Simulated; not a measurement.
# GaO3La, PBE: a self-consistent calculation at fixed positions

Program: an electronic-structure code (development build), plane waves with its own PAW datasets. The cell is a known structure type with other elements put in, at an estimated volume. It was generated, and needn't be a real material.

## Input

Lengths are in Å, energies in eV and positions fractional. Keys for the starting density, mixing and convergence are left out.

```yaml
crystal:
  lattice:
    - [3.956203, 0.0, 0.0]
    - [0.0, 3.956203, 0.0]
    - [0.0, 0.0, 3.956203]
  atoms:
    - { symbol: Ga, position: [0.5, 0.5, 0.5] }
    - { symbol: O, position: [0.5, 0.5, 0.0] }
    - { symbol: O, position: [0.0, 0.5, 0.5] }
    - { symbol: O, position: [0.5, 0.0, 0.5] }
    - { symbol: La, position: [0.0, 0.0, 0.0] }
kpoints:
  mp_grid: { grid: [5, 5, 5], shift: [0.5, 0.5, 0.5] }
magnetization:
  spin_polarized: false
scf:
  occupations: { method: gaussian, width: 0.2309 }
  lower_state_search: "off"
hamiltonian:
  pseudopotentials: { kind: paw }
  xc: pbe
basis:
  ecutwfc: 420
```

## Result

- Free energy: -11740.9189 eV per cell, -2348.1838 eV per atom (its zero depends on the PAW datasets)
- Energy extrapolated to zero smearing: -11740.9189 eV per cell
- Valence electrons: 42
- k-points at the start of the run: 10
- Spin: not polarised

Electrons near each atom are the smooth valence density's integral over a sphere (radii in Å: Ga 1.40, O 0.95, La 1.40). The spheres may overlap, only waves up to 11 Å⁻¹ are summed, and the values aren't ionic charges.

| Atom | Electrons |
|---|---|
| Ga 1 | 12.97 |
| O 2 | 5.71 |
| O 3 | 5.71 |
| O 4 | 5.71 |
| La 5 | 8.04 |

Long-wave Fourier components of the smooth valence density, as the integral over the cell of the density times exp(-iG·r), in electrons:

| h k l | d, Å | Re | Im |
|---|---|---|---|
| 0 0 1 | 3.956 | -9.54 | 0.00 |
| 0 1 0 | 3.956 | -9.54 | 0.00 |
| 1 0 0 | 3.956 | -9.54 | 0.00 |
| 0 1 1 | 2.797 | 7.85 | 0.00 |
| 0 1 -1 | 2.797 | 7.85 | 0.00 |
| 1 0 1 | 2.797 | 7.85 | 0.00 |
| 1 0 -1 | 2.797 | 7.85 | 0.00 |
| 1 1 0 | 2.797 | 7.85 | 0.00 |
| 1 -1 0 | 2.797 | 7.85 | 0.00 |
| 1 1 1 | 2.284 | 5.31 | 0.00 |
| 1 1 -1 | 2.284 | 5.31 | 0.00 |
| 1 -1 1 | 2.284 | 5.31 | 0.00 |
| 1 -1 -1 | 2.284 | 5.31 | 0.00 |
| 0 0 2 | 1.978 | 17.2 | 0.00 |

This state isn't known to be the ground state.
